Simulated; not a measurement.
# Cu2C4Rb2, r2SCAN +U: a self-consistent calculation at fixed positions

Program: an electronic-structure code (development build), plane waves with its own PAW datasets. The cell is strained, with displaced atoms. It was generated, and needn't be a real material.

## Input

Lengths are in Å, energies in eV and positions fractional. Keys for the starting density, mixing and convergence are left out.

```yaml
crystal:
  lattice:
    - [4.866151, 0.005135, 0.004495]
    - [0.005135, 4.855863, 0.003844]
    - [0.007559, 0.006464, 8.210399]
  atoms:
    - { symbol: Cu, position: [0.500913, 0.503832, 9.8e-05] }
    - { symbol: Cu, position: [0.497028, 0.49886, 0.50015] }
    - { symbol: C, position: [0.121981, 0.503637, 0.500759] }
    - { symbol: C, position: [0.500307, 0.120221, 0.997423] }
    - { symbol: C, position: [0.87539, 0.498358, 0.500855] }
    - { symbol: C, position: [0.501806, 0.878634, 0.999391] }
    - { symbol: Rb, position: [0.004447, 0.005013, 0.249868] }
    - { symbol: Rb, position: [0.001254, 0.004278, 0.752717] }
kpoints:
  mp_grid: { grid: [4, 4, 3], shift: [0.0, 0.0, 0.5] }
magnetization:
  spin_polarized: false
scf:
  occupations: { method: fermi_dirac }
  lower_state_search: "off"
hamiltonian:
  pseudopotentials: { kind: paw }
  xc: r2scan
  hubbard: { projectors: atomic, sites: [{ species: Cu, l: d, u_eff: 1.23 }] }
basis:
  ecutwfc: 500
```

## Result

- Free energy: -20822.7451 eV per cell, -2602.8431 eV per atom (its zero depends on the PAW datasets)
- Energy extrapolated to zero smearing: -20822.7451 eV per cell
- Valence electrons: 72
- k-points at the start of the run: 26
- Spin: not polarised

Electrons near each atom are the smooth valence density's integral over a sphere (radii in Å: Cu 1.40, C 1.06, Rb 1.40). The spheres may overlap, only waves up to 11 Å⁻¹ are summed, and the values aren't ionic charges.

| Atom | Electrons |
|---|---|
| Cu 1 | 19.00 |
| Cu 2 | 19.02 |
| C 3 | 4.49 |
| C 4 | 4.54 |
| C 5 | 4.48 |
| C 6 | 4.57 |
| Rb 7 | 7.42 |
| Rb 8 | 7.43 |

Eigenvalues of the Hubbard occupation matrices (for one spin):

- Cu 1 3d: 0.96 0.98 0.98 1.00 1.00
- Cu 2 3d: 0.96 0.98 0.98 1.00 1.00

Long-wave Fourier components of the smooth valence density, as its integral over the cell times exp(-iG·r), in electrons:

| h k l | d, Å | Re | Im |
|---|---|---|---|
| 0 0 1 | 8.210 | 0.14 | 0.12 |
| 1 0 0 | 4.866 | -23.1 | -0.36 |
| 0 1 0 | 4.856 | -23.1 | -0.02 |
| 1 0 1 | 4.189 | -10.8 | 0.36 |
| 1 0 -1 | 4.183 | -10.6 | 0.45 |
| 0 1 1 | 4.183 | 10.9 | 0.50 |
| 0 1 -1 | 4.177 | 10.9 | 0.48 |
| 0 0 2 | 4.105 | 33.5 | 0.20 |
| 1 1 0 | 3.441 | 32.8 | -0.52 |
| 1 -1 0 | 3.434 | 32.7 | 0.56 |
| 1 1 1 | 3.176 | -0.20 | -0.86 |
| 1 1 -1 | 3.171 | 0.07 | -0.77 |
| 1 -1 1 | 3.168 | 0.04 | 0.14 |
| 1 -1 -1 | 3.167 | 0.14 | 0.24 |

This state isn't known to be the ground state.
